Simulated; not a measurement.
# Tb2Hg2, PBE: a self-consistent calculation at fixed positions

Program: an electronic-structure code (development build), plane waves with its own PAW datasets. The cell is strained, with displaced atoms. It was generated, and needn't be a real material.

## Input

Lengths are in Å, energies in eV and positions fractional. Keys for the starting density, mixing and convergence are left out.

```yaml
crystal:
  lattice:
    - [7.505867, -0.085285, -0.058796]
    - [-0.042642, 3.737098, 0.024711]
    - [-0.029398, 0.024711, 3.810583]
  atoms:
    - { symbol: Tb, position: [0.248926, 0.532831, 0.517452] }
    - { symbol: Tb, position: [0.762181, 0.477267, 0.509296] }
    - { symbol: Hg, position: [0.989574, 0.003943, 0.012803] }
    - { symbol: Hg, position: [0.496867, 0.018604, 0.962741] }
kpoints:
  mp_grid: { grid: [3, 5, 5], shift: [0.5, 0.0, 0.5] }
magnetization:
  spin_polarized: false
scf:
  occupations: { method: fermi_dirac }
  lower_state_search: "off"
hamiltonian:
  pseudopotentials: { kind: paw }
  xc: pbe
basis:
  ecutwfc: 420
```

## Result

- Free energy: -47506.6292 eV per cell, -11876.6573 eV per atom (its zero depends on the PAW datasets)
- Energy extrapolated to zero smearing: -47505.7956 eV per cell
- Valence electrons: 78
- k-points at the start of the run: 38
- Spin: not polarised

Electrons near each atom are the smooth valence density's integral over a sphere (radii in Å: Tb 1.40, Hg 1.40). The spheres may overlap, only waves up to 11 Å⁻¹ are summed, and the values aren't ionic charges.

| Atom | Electrons |
|---|---|
| Tb 1 | 16.83 |
| Tb 2 | 16.85 |
| Hg 3 | 18.68 |
| Hg 4 | 18.65 |

Long-wave Fourier components of the smooth valence density, as its integral over the cell times exp(-iG·r), in electrons:

| h k l | d, Å | Re | Im |
|---|---|---|---|
| 1 0 0 | 7.504 | 1.40 | 0.80 |
| 0 0 1 | 3.810 | 2.03 | 4.55 |
| 2 0 0 | 3.752 | 2.39 | 4.39 |
| 0 1 0 | 3.736 | 2.68 | -1.23 |
| 1 0 -1 | 3.418 | -1.55 | 4.88 |
| 1 0 1 | 3.376 | 0.03 | -3.61 |
| 1 -1 0 | 3.375 | -5.36 | -0.62 |
| 1 1 0 | 3.315 | 3.36 | 1.64 |
| 2 0 -1 | 2.694 | 43.3 | 0.49 |
| 0 1 1 | 2.685 | 43.1 | -2.28 |
| 2 -1 0 | 2.678 | 42.7 | 2.71 |
| 2 0 1 | 2.653 | 42.6 | 0.34 |
| 0 1 -1 | 2.651 | 42.3 | -2.12 |
| 2 1 0 | 2.618 | 42.5 | -1.79 |

This state isn't known to be the ground state.
